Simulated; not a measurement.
# Ir2P6, PBE: a self-consistent calculation at fixed positions

Program: an electronic-structure code (development build), plane waves with its own PAW datasets. The cell is a known structure type with other elements put in, at an estimated volume. It was generated, and needn't be a real material.

## Input

Lengths are in Å, energies in eV and positions fractional. Keys for the starting density, mixing and convergence are left out.

```yaml
crystal:
  lattice:
    - [5.069768, 0.0, 0.0]
    - [0.0, 5.069768, 0.0]
    - [0.0, 0.0, 5.069768]
  atoms:
    - { symbol: Ir, position: [0.0, 0.0, 0.0] }
    - { symbol: Ir, position: [0.5, 0.5, 0.5] }
    - { symbol: P, position: [0.25, 0.0, 0.5] }
    - { symbol: P, position: [0.5, 0.75, 0.0] }
    - { symbol: P, position: [0.75, 0.0, 0.5] }
    - { symbol: P, position: [0.5, 0.25, 0.0] }
    - { symbol: P, position: [0.0, 0.5, 0.75] }
    - { symbol: P, position: [0.0, 0.5, 0.25] }
kpoints:
  mp_grid: { grid: [4, 4, 4], shift: [0.0, 0.0, 0.0] }
magnetization:
  spin_polarized: false
scf:
  occupations: { method: fermi_dirac }
  lower_state_search: "off"
hamiltonian:
  pseudopotentials: { kind: paw }
  xc: pbe
basis:
  ecutwfc: 420
```

## Result

- Free energy: -28399.6968 eV per cell, -3549.9621 eV per atom (its zero depends on the PAW datasets)
- Energy extrapolated to zero smearing: -28399.6135 eV per cell
- Valence electrons: 64
- k-points at the start of the run: 10
- Spin: not polarised

Electrons near each atom are the smooth valence density's integral over a sphere (radii in Å: Ir 1.40, P 1.39). The spheres may overlap, only waves up to 11 Å⁻¹ are summed, and the values aren't ionic charges.

| Atom | Electrons |
|---|---|
| Ir 1 | 15.69 |
| Ir 2 | 15.69 |
| P 3 | 4.28 |
| P 4 | 4.28 |
| P 5 | 4.28 |
| P 6 | 4.28 |
| P 7 | 4.28 |
| P 8 | 4.28 |

Long-wave Fourier components of the smooth valence density, as its integral over the cell times exp(-iG·r), in electrons:

| h k l | d, Å | Re | Im |
|---|---|---|---|
| 0 1 1 | 3.585 | 18.4 | 0.00 |
| 0 1 -1 | 3.585 | 18.4 | 0.00 |
| 1 0 1 | 3.585 | 18.4 | 0.00 |
| 1 0 -1 | 3.585 | 18.4 | 0.00 |
| 1 1 0 | 3.585 | 18.4 | 0.00 |
| 1 -1 0 | 3.585 | 18.4 | 0.00 |
| 0 0 2 | 2.535 | 18.5 | 0.00 |
| 0 2 0 | 2.535 | 18.5 | 0.00 |
| 2 0 0 | 2.535 | 18.5 | 0.00 |
| 0 1 2 | 2.267 | 2.70 | 0.00 |
| 0 1 -2 | 2.267 | 2.70 | 0.00 |
| 0 2 1 | 2.267 | -2.70 | 0.00 |
| 0 2 -1 | 2.267 | -2.70 | 0.00 |
| 1 0 2 | 2.267 | -2.70 | 0.00 |

This state isn't known to be the ground state.
